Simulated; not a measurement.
# Fe6Ga6Pr, r2SCAN: a self-consistent calculation at fixed positions

Program: an electronic-structure code (development build), plane waves with its own PAW datasets. The cell is a known structure type with other elements put in, at an estimated volume. It was generated, and needn't be a real material.

## Input

Lengths are in Å, energies in eV and positions fractional. Keys for the starting density, mixing and convergence are left out.

```yaml
crystal:
  lattice:
    - [0.0, 0.0, 5.081082]
    - [4.276163, -4.368472, 2.540541]
    - [4.276163, 4.368472, -2.540541]
  atoms:
    - { symbol: Fe, position: [0.5, 0.757, 0.757] }
    - { symbol: Fe, position: [0.5, 0.243, 0.243] }
    - { symbol: Ga, position: [0.335, 0.165, 0.835] }
    - { symbol: Ga, position: [0.665, 0.835, 0.165] }
    - { symbol: Ga, position: [0.0, 0.336, 0.336] }
    - { symbol: Ga, position: [0.0, 0.664, 0.664] }
    - { symbol: Pr, position: [0.0, 0.0, 0.0] }
    - { symbol: Ga, position: [0.345, 0.655, 0.345] }
    - { symbol: Ga, position: [0.655, 0.345, 0.655] }
    - { symbol: Fe, position: [0.5, 0.0, 0.5] }
    - { symbol: Fe, position: [0.0, 0.0, 0.5] }
    - { symbol: Fe, position: [0.5, 0.5, 0.0] }
    - { symbol: Fe, position: [0.0, 0.5, 0.0] }
kpoints:
  mp_grid: { grid: [4, 3, 3], shift: [0.5, 0.0, 0.0] }
magnetization:
  spin_polarized: false
scf:
  occupations: { method: cold, width: 0.0836 }
  lower_state_search: standard
hamiltonian:
  pseudopotentials: { kind: paw }
  xc: r2scan
basis:
  ecutwfc: 500
```

## Result

- Free energy: -56601.6555 eV per cell, -4353.9735 eV per atom (its zero depends on the PAW datasets)
- Energy extrapolated to zero smearing: -56601.6457 eV per cell
- Valence electrons: 187
- k-points at the start of the run: 12
- Spin: not polarised

Electrons near each atom are the smooth valence density's integral over a sphere (radii in Å: Fe 1.40, Ga 1.40, Pr 1.40). The spheres may overlap, only waves up to 11 Å⁻¹ are summed, and the values aren't ionic charges.

| Atom | Electrons |
|---|---|
| Fe 1 | 15.93 |
| Fe 2 | 15.93 |
| Ga 3 | 12.33 |
| Ga 4 | 12.33 |
| Ga 5 | 12.20 |
| Ga 6 | 12.20 |
| Pr 7 | 10.51 |
| Ga 8 | 12.24 |
| Ga 9 | 12.24 |
| Fe 10 | 15.87 |
| Fe 11 | 15.87 |
| Fe 12 | 15.87 |
| Fe 13 | 15.87 |

Long-wave Fourier components of the smooth valence density, as its integral over the cell times exp(-iG·r), in electrons:

| h k l | d, Å | Re | Im |
|---|---|---|---|
| 0 0 1 | 6.112 | -1.65 | 0.00 |
| 0 1 0 | 6.112 | -1.65 | 0.00 |
| 1 0 0 | 4.392 | -20.2 | 0.00 |
| 1 1 -1 | 4.392 | -20.2 | 0.00 |
| 0 1 -1 | 4.369 | -15.4 | 0.00 |
| 1 0 -1 | 4.368 | -3.82 | 0.00 |
| 1 1 0 | 4.368 | -3.82 | 0.00 |
| 0 1 1 | 4.276 | -39.8 | 0.00 |
| 1 0 1 | 3.089 | -2.70 | 0.00 |
| 1 1 -2 | 3.089 | -2.70 | 0.00 |
| 1 2 -1 | 3.089 | -2.70 | 0.00 |
| 1 -1 0 | 3.089 | -2.70 | 0.00 |
| 1 0 -2 | 3.064 | 0.43 | 0.00 |
| 1 1 1 | 3.064 | 0.43 | 0.00 |

This state isn't known to be the ground state.
